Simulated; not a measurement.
# Fe2O6Sr2, PBE +U: a self-consistent calculation at fixed positions

Program: an electronic-structure code (development build), plane waves with its own PAW datasets. The cell is a known structure type with other elements put in, at an estimated volume. It was generated, and needn't be a real material.

## Input

Lengths are in Å, energies in eV and positions fractional. Keys for the starting density, mixing and convergence are left out.

```yaml
crystal:
  lattice:
    - [3.962096, 0.0, 0.0]
    - [0.0, 7.924192, 0.0]
    - [0.0, 0.0, 3.962096]
  atoms:
    - { symbol: Fe, position: [0.5, 0.25, 0.5], spin: 4.0 }
    - { symbol: Fe, position: [0.5, 0.75, 0.5], spin: 4.0 }
    - { symbol: O, position: [0.5, 0.25, 0.0] }
    - { symbol: O, position: [0.5, 0.75, 0.0] }
    - { symbol: O, position: [0.0, 0.25, 0.5] }
    - { symbol: O, position: [0.0, 0.75, 0.5] }
    - { symbol: O, position: [0.5, 0.0, 0.5] }
    - { symbol: O, position: [0.5, 0.5, 0.5] }
    - { symbol: Sr, position: [0.0, 0.0, 0.0] }
    - { symbol: Sr, position: [0.0, 0.5, 0.0] }
kpoints:
  mp_grid: { grid: [5, 3, 5], shift: [0.5, 0.5, 0.5] }
magnetization:
  spin_polarized: true
scf:
  occupations: { method: fermi_dirac }
hamiltonian:
  pseudopotentials: { kind: paw }
  xc: pbe
  hubbard:
    sites:
      - { species: Fe, l: d, u_eff: 6.37 }
      - { species: O, l: p, u_eff: 1.46 }
    projectors: all-electron-ortho-atomic
basis:
  ecutwfc: 420
```

## Result

- Free energy: -19448.8469 eV per cell, -1944.8847 eV per atom (its zero depends on the PAW datasets)
- Energy extrapolated to zero smearing: -19448.8064 eV per cell
- Valence electrons: 88
- k-points at the start of the run: 12
- Spin: collinear
- Total spin moment of the cell: about 8.3 μB

Electrons near each atom are the smooth valence density's integral over a sphere (radii in Å: Fe 1.40, O 0.95, Sr 1.40). The spheres may overlap, only waves up to 11 Å⁻¹ are summed, and the values aren't ionic charges. The spin moments are the program's own, from other spheres that don't overlap.

| Atom | Electrons | Spin moment, μB |
|---|---|---|
| Fe 1 | 15.92 | 3.80 |
| Fe 2 | 15.92 | 3.80 |
| O 3 | 5.66 | 0.00 |
| O 4 | 5.66 | 0.00 |
| O 5 | 5.66 | 0.00 |
| O 6 | 5.66 | 0.00 |
| O 7 | 5.66 | 0.00 |
| O 8 | 5.66 | 0.00 |
| Sr 9 | 8.02 | 0.00 |
| Sr 10 | 8.02 | 0.00 |

Long-wave Fourier components of the smooth valence density, as its integral over the cell times exp(-iG·r), in electrons:

| h k l | d, Å | Re | Im |
|---|---|---|---|
| 0 0 1 | 3.962 | -23.2 | 0.00 |
| 0 2 0 | 3.962 | -23.2 | 0.00 |
| 1 0 0 | 3.962 | -23.2 | 0.00 |
| 0 2 1 | 2.802 | 21.1 | 0.00 |
| 0 2 -1 | 2.802 | 21.1 | 0.00 |
| 1 0 1 | 2.802 | 21.1 | 0.00 |
| 1 0 -1 | 2.802 | 21.1 | 0.00 |
| 1 2 0 | 2.802 | 21.1 | 0.00 |
| 1 -2 0 | 2.802 | 21.1 | 0.00 |
| 1 2 1 | 2.288 | 9.09 | 0.00 |
| 1 2 -1 | 2.288 | 9.09 | 0.00 |
| 1 -2 1 | 2.288 | 9.09 | 0.00 |
| 1 -2 -1 | 2.288 | 9.09 | 0.00 |
| 0 0 2 | 1.981 | 38.7 | 0.00 |

This state isn't known to be the ground state.
